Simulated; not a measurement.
# O4Rb2I2, a composed functional: a self-consistent calculation at fixed positions

Program: an electronic-structure code (development build), plane waves with its own PAW datasets. The cell is a known structure type with other elements put in, at an estimated volume. It was generated, and needn't be a real material.

## Input

Lengths are in Å, energies in eV and positions fractional. Keys for the starting density, mixing and convergence are left out.

```yaml
crystal:
  lattice:
    - [1.998443, 3.461401, 0.0]
    - [-1.998443, 3.461401, 0.0]
    - [0.0, 0.0, 15.131663]
  atoms:
    - { symbol: O, position: [0.3333, 0.3334, 0.0851] }
    - { symbol: O, position: [0.6666, 0.6667, 0.5851] }
    - { symbol: O, position: [0.3333, 0.3334, 0.4149] }
    - { symbol: O, position: [0.6667, 0.6667, 0.9149] }
    - { symbol: Rb, position: [0.0, 0.0, 0.0] }
    - { symbol: Rb, position: [0.0, 0.0, 0.5] }
    - { symbol: I, position: [0.3333, 0.3334, 0.25] }
    - { symbol: I, position: [0.6666, 0.6667, 0.75] }
kpoints:
  mp_grid: { grid: [5, 5, 2], shift: [0.0, 0.0, 0.5] }
magnetization:
  spin_polarized: false
scf:
  occupations: { method: fermi_dirac, width: 0.0166 }
  lower_state_search: "off"
hamiltonian:
  pseudopotentials: { kind: paw }
  xc: { exchange: b88, correlation: pbe }
basis:
  ecutwfc: 420
```

## Result

- Free energy: -23893.3523 eV per cell, -2986.6690 eV per atom (its zero depends on the PAW datasets)
- Energy extrapolated to zero smearing: -23893.3389 eV per cell
- Valence electrons: 76
- k-points at the start of the run: 25
- Spin: not polarised

Electrons near each atom are the smooth valence density's integral over a sphere (radii in Å: O 0.95, Rb 1.40, I 1.40). The spheres may overlap, only waves up to 11 Å⁻¹ are summed, and the values aren't ionic charges.

| Atom | Electrons |
|---|---|
| O 1 | 5.33 |
| O 2 | 5.33 |
| O 3 | 5.33 |
| O 4 | 5.33 |
| Rb 5 | 7.54 |
| Rb 6 | 7.54 |
| I 7 | 14.77 |
| I 8 | 14.77 |

Long-wave Fourier components of the smooth valence density, as its integral over the cell times exp(-iG·r), in electrons:

| h k l | d, Å | Re | Im |
|---|---|---|---|
| 0 0 2 | 7.566 | -3.95 | 0.00 |
| 0 0 4 | 3.783 | 23.7 | 0.00 |
| 0 1 0 | 3.461 | -10.8 | 0.01 |
| 1 0 0 | 3.461 | -10.8 | 0.00 |
| 1 1 0 | 3.461 | -10.8 | 0.00 |
| 0 1 1 | 3.374 | -27.3 | 0.01 |
| 0 1 -1 | 3.374 | 27.3 | -0.01 |
| 1 0 1 | 3.374 | -27.3 | -0.01 |
| 1 0 -1 | 3.374 | 27.3 | 0.01 |
| 1 1 1 | 3.374 | 27.3 | 0.00 |
| 1 1 -1 | 3.374 | -27.3 | 0.00 |
| 0 1 2 | 3.148 | 14.9 | 0.00 |
| 0 1 -2 | 3.148 | 14.9 | 0.00 |
| 1 0 2 | 3.148 | 14.9 | 0.00 |

This state isn't known to be the ground state.
